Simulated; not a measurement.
# Ca8F15, r2SCAN: a self-consistent calculation at fixed positions

Program: an electronic-structure code (development build), plane waves with its own PAW datasets. The cell is a crystal's, with a point defect. It was generated, and needn't be a real material.

## Input

Lengths are in Å, energies in eV and positions fractional. Keys for the starting density, mixing and convergence are left out.

```yaml
crystal:
  lattice:
    - [0.0, 5.4592197, 5.4592197]
    - [5.4592197, 0.0, 5.4592197]
    - [5.4592197, 5.4592197, 0.0]
  atoms:
    - { symbol: Ca, position: [0.998404968, 0.998404968, 0.998404968], spin: 0.25 }
    - { symbol: Ca, position: [0.998404968, 0.998404968, 0.504785095], spin: 0.25 }
    - { symbol: Ca, position: [0.998404968, 0.504785095, 0.998404968], spin: 0.25 }
    - { symbol: Ca, position: [0.0, 0.5, 0.5] }
    - { symbol: Ca, position: [0.504785095, 0.998404968, 0.998404968], spin: 0.25 }
    - { symbol: Ca, position: [0.5, 0.0, 0.5] }
    - { symbol: Ca, position: [0.5, 0.5, 0.0] }
    - { symbol: Ca, position: [0.5, 0.5, 0.5] }
    - { symbol: F, position: [0.125, 0.125, 0.125] }
    - { symbol: F, position: [0.125, 0.125, 0.625] }
    - { symbol: F, position: [0.125, 0.625, 0.125] }
    - { symbol: F, position: [0.125, 0.625, 0.625] }
    - { symbol: F, position: [0.625, 0.125, 0.125] }
    - { symbol: F, position: [0.625, 0.125, 0.625] }
    - { symbol: F, position: [0.625, 0.625, 0.125] }
    - { symbol: F, position: [0.625, 0.625, 0.625] }
    - { symbol: F, position: [0.375, 0.375, 0.375] }
    - { symbol: F, position: [0.375, 0.375, 0.875] }
    - { symbol: F, position: [0.375, 0.875, 0.375] }
    - { symbol: F, position: [0.375, 0.875, 0.875] }
    - { symbol: F, position: [0.875, 0.375, 0.375] }
    - { symbol: F, position: [0.875, 0.375, 0.875] }
    - { symbol: F, position: [0.875, 0.875, 0.375] }
kpoints:
  mp_grid: { grid: [3, 3, 3], shift: [0.0, 0.0, 0.0] }
magnetization:
  spin_polarized: true
scf:
  occupations: { method: fermi_dirac }
hamiltonian:
  pseudopotentials: { kind: paw }
  xc: r2scan
basis:
  ecutwfc: 500
```

## Result

- Free energy: -26771.0016 eV per cell, -1163.9566 eV per atom (its zero depends on the PAW datasets)
- Energy extrapolated to zero smearing: -26771.0012 eV per cell
- Valence electrons: 185
- k-points at the start of the run: 4
- Spin: collinear
- Total spin moment of the cell: about 1.0 μB

Electrons near each atom are the smooth valence density's integral over a sphere (radii in Å: Ca 1.40, F 0.96). The spheres may overlap, only waves up to 11 Å⁻¹ are summed, and the values aren't ionic charges. The spin moments are the program's own, from other spheres that don't overlap.

| Atom | Electrons | Spin moment, μB |
|---|---|---|
| Ca 1 | 8.47 | 0.03 |
| Ca 2 | 8.47 | 0.03 |
| Ca 3 | 8.47 | 0.03 |
| Ca 4 | 8.48 | 0.00 |
| Ca 5 | 8.47 | 0.03 |
| Ca 6 | 8.48 | 0.00 |
| Ca 7 | 8.48 | 0.00 |
| Ca 8 | 8.48 | 0.00 |
| F 9 | 6.76 | 0.01 |
| F 10 | 6.77 | 0.01 |
| F 11 | 6.77 | 0.01 |
| F 12 | 6.77 | 0.01 |
| F 13 | 6.77 | 0.01 |
| F 14 | 6.77 | 0.01 |
| F 15 | 6.77 | 0.01 |
| F 16 | 6.77 | 0.00 |
| F 17 | 6.77 | 0.00 |
| F 18 | 6.77 | 0.00 |
| F 19 | 6.77 | 0.00 |
| F 20 | 6.77 | 0.00 |
| F 21 | 6.77 | 0.00 |
| F 22 | 6.77 | 0.00 |
| F 23 | 6.77 | 0.00 |

Long-wave Fourier components of the smooth valence density, as its integral over the cell times exp(-iG·r), in electrons:

| h k l | d, Å | Re | Im |
|---|---|---|---|
| 0 0 1 | 6.304 | -4.68 | -4.19 |
| 0 1 0 | 6.304 | -4.68 | -4.19 |
| 1 0 0 | 6.304 | -4.68 | -4.19 |
| 1 1 1 | 6.304 | 4.68 | -4.19 |
| 0 1 1 | 5.459 | 0.00 | -5.91 |
| 1 0 1 | 5.459 | 0.00 | -5.91 |
| 1 1 0 | 5.459 | 0.00 | -5.91 |
| 0 1 -1 | 3.860 | -6.00 | 0.00 |
| 1 0 -1 | 3.860 | -6.00 | 0.00 |
| 1 1 2 | 3.860 | 6.00 | 0.00 |
| 1 2 1 | 3.860 | 6.00 | 0.00 |
| 1 -1 0 | 3.860 | -6.00 | 0.00 |
| 2 1 1 | 3.860 | 6.00 | 0.00 |
| 0 1 2 | 3.292 | 4.01 | -3.91 |

This state isn't known to be the ground state.
